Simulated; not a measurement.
# W2Cl8Se2, r2SCAN: a self-consistent calculation at fixed positions

Program: an electronic-structure code (development build), plane waves with its own PAW datasets. The cell is a known structure type with other elements put in, at an estimated volume. It was generated, and needn't be a real material.

## Input

Lengths are in Å, energies in eV and positions fractional. Keys for the starting density, mixing and convergence are left out.

```yaml
crystal:
  lattice:
    - [8.26797964, 0.0, 0.0]
    - [-2.2043083, 5.67130643, 0.0]
    - [-1.70790043, -0.14116879, 6.6988914]
  atoms:
    - { symbol: W, position: [0.7827, 0.1353, 0.2467] }
    - { symbol: W, position: [0.2173, 0.8647, 0.7533] }
    - { symbol: Cl, position: [0.5299, 0.0807, 0.2646] }
    - { symbol: Cl, position: [0.4701, 0.9193, 0.7354] }
    - { symbol: Cl, position: [0.0823, 0.1162, 0.3475] }
    - { symbol: Cl, position: [0.9177, 0.8838, 0.6525] }
    - { symbol: Se, position: [0.7067, 0.3079, 0.9685] }
    - { symbol: Se, position: [0.2933, 0.6921, 0.0315] }
    - { symbol: Cl, position: [0.7135, 0.4502, 0.4478] }
    - { symbol: Cl, position: [0.2865, 0.5498, 0.5522] }
    - { symbol: Cl, position: [0.8963, 0.7507, 0.1564] }
    - { symbol: Cl, position: [0.1037, 0.2493, 0.8436] }
kpoints:
  mp_grid: { grid: [3, 3, 3], shift: [0.5, 0.5, 0.5] }
magnetization:
  spin_polarized: false
scf:
  occupations: { method: fermi_dirac, width: 0.0724 }
  lower_state_search: "off"
hamiltonian:
  pseudopotentials: { kind: paw }
  xc: r2scan
basis:
  ecutwfc: 500
```

## Result

- Free energy: -40415.1577 eV per cell, -3367.9298 eV per atom (its zero depends on the PAW datasets)
- Energy extrapolated to zero smearing: -40415.0999 eV per cell
- Valence electrons: 116
- k-points at the start of the run: 14
- Spin: not polarised

Electrons near each atom are the smooth valence density's integral over a sphere (radii in Å: W 1.40, Cl 1.28, Se 1.40). The spheres may overlap, only waves up to 11 Å⁻¹ are summed, and the values aren't ionic charges.

| Atom | Electrons |
|---|---|
| W 1 | 12.69 |
| W 2 | 12.69 |
| Cl 3 | 6.57 |
| Cl 4 | 6.57 |
| Cl 5 | 6.24 |
| Cl 6 | 6.24 |
| Se 7 | 15.18 |
| Se 8 | 15.18 |
| Cl 9 | 6.16 |
| Cl 10 | 6.16 |
| Cl 11 | 6.14 |
| Cl 12 | 6.14 |

Long-wave Fourier components of the smooth valence density, as the integral over the cell of the density times exp(-iG·r), in electrons:

| h k l | d, Å | Re | Im |
|---|---|---|---|
| 1 0 0 | 7.484 | 2.90 | 0.00 |
| 0 0 1 | 6.699 | 16.4 | 0.00 |
| 1 0 -1 | 5.713 | -28.1 | 0.00 |
| 0 1 0 | 5.670 | 12.2 | 0.00 |
| 1 -1 0 | 5.578 | -29.6 | 0.00 |
| 1 -1 -1 | 4.661 | -29.6 | 0.00 |
| 1 0 1 | 4.488 | 16.7 | 0.00 |
| 0 1 -1 | 4.374 | 8.39 | 0.00 |
| 0 1 1 | 4.284 | -17.3 | 0.00 |
| 1 -1 1 | 3.990 | -13.5 | 0.00 |
| 1 1 0 | 3.899 | 35.9 | 0.00 |
| 2 -1 0 | 3.810 | 38.7 | 0.00 |
| 2 0 0 | 3.742 | -30.2 | 0.00 |
| 2 -1 -1 | 3.694 | 16.5 | 0.00 |

This state isn't known to be the ground state.
